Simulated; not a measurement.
# B2, PBE: a self-consistent calculation at fixed positions

Program: an electronic-structure code (development build), plane waves with its own PAW datasets. The system is an isolated atom, molecule or cluster in a periodic box.

## Input

Lengths are in Å, energies in eV and positions fractional. Keys for the starting density, mixing and convergence are left out.

```yaml
crystal:
  lattice:
    - [6.978321, 0.0, 0.0]
    - [0.0, 9.449011, 0.0]
    - [0.0, 0.0, 10.108833]
  atoms:
    - { symbol: B, position: [0.865071, 0.605433, 0.638117] }
    - { symbol: B, position: [0.667255, 0.585697, 0.77295] }
kpoints:
  mp_grid: { grid: [1, 1, 1], shift: [0.0, 0.0, 0.0] }
magnetization:
  spin_polarized: false
scf:
  occupations: { method: fermi_dirac }
  lower_state_search: "off"
hamiltonian:
  pseudopotentials: { kind: paw }
  xc: pbe
basis:
  ecutwfc: 420
```

## Result

- Free energy: -301.7247 eV per cell, -150.8623 eV per atom (its zero depends on the PAW datasets)
- Energy extrapolated to zero smearing: -301.5347 eV per cell
- Valence electrons: 6
- k-points at the start of the run: 1
- Spin: not polarised

Electrons near each atom are the smooth valence density's integral over a sphere (radii in Å: B 1.15). The spheres may overlap, only waves up to 11 Å⁻¹ are summed, and the values aren't ionic charges.

| Atom | Electrons |
|---|---|
| B 1 | 2.06 |
| B 2 | 2.06 |

Long-wave Fourier components of the smooth valence density, as its integral over the cell times exp(-iG·r), in electrons:

| h k l | d, Å | Re | Im |
|---|---|---|---|
| 0 0 1 | 10.109 | -1.37 | 4.78 |
| 0 1 0 | 9.449 | -4.47 | 3.06 |
| 1 0 0 | 6.978 | 0.41 | 3.99 |
| 0 1 1 | 6.903 | -1.46 | -4.40 |
| 0 1 -1 | 6.903 | 3.37 | 2.78 |
| 1 0 1 | 5.743 | -4.47 | -0.80 |
| 1 0 -1 | 5.743 | 2.03 | -0.81 |
| 1 1 0 | 5.613 | -2.24 | -2.65 |
| 1 -1 0 | 5.613 | 1.83 | -3.35 |
| 0 0 2 | 5.054 | -2.34 | -1.46 |
| 1 1 1 | 4.908 | 3.71 | -1.67 |
| 1 1 -1 | 4.908 | -0.98 | 1.47 |
| 1 -1 1 | 4.908 | 2.98 | 2.94 |
| 1 -1 -1 | 4.908 | -2.17 | -0.48 |

This state isn't known to be the ground state.
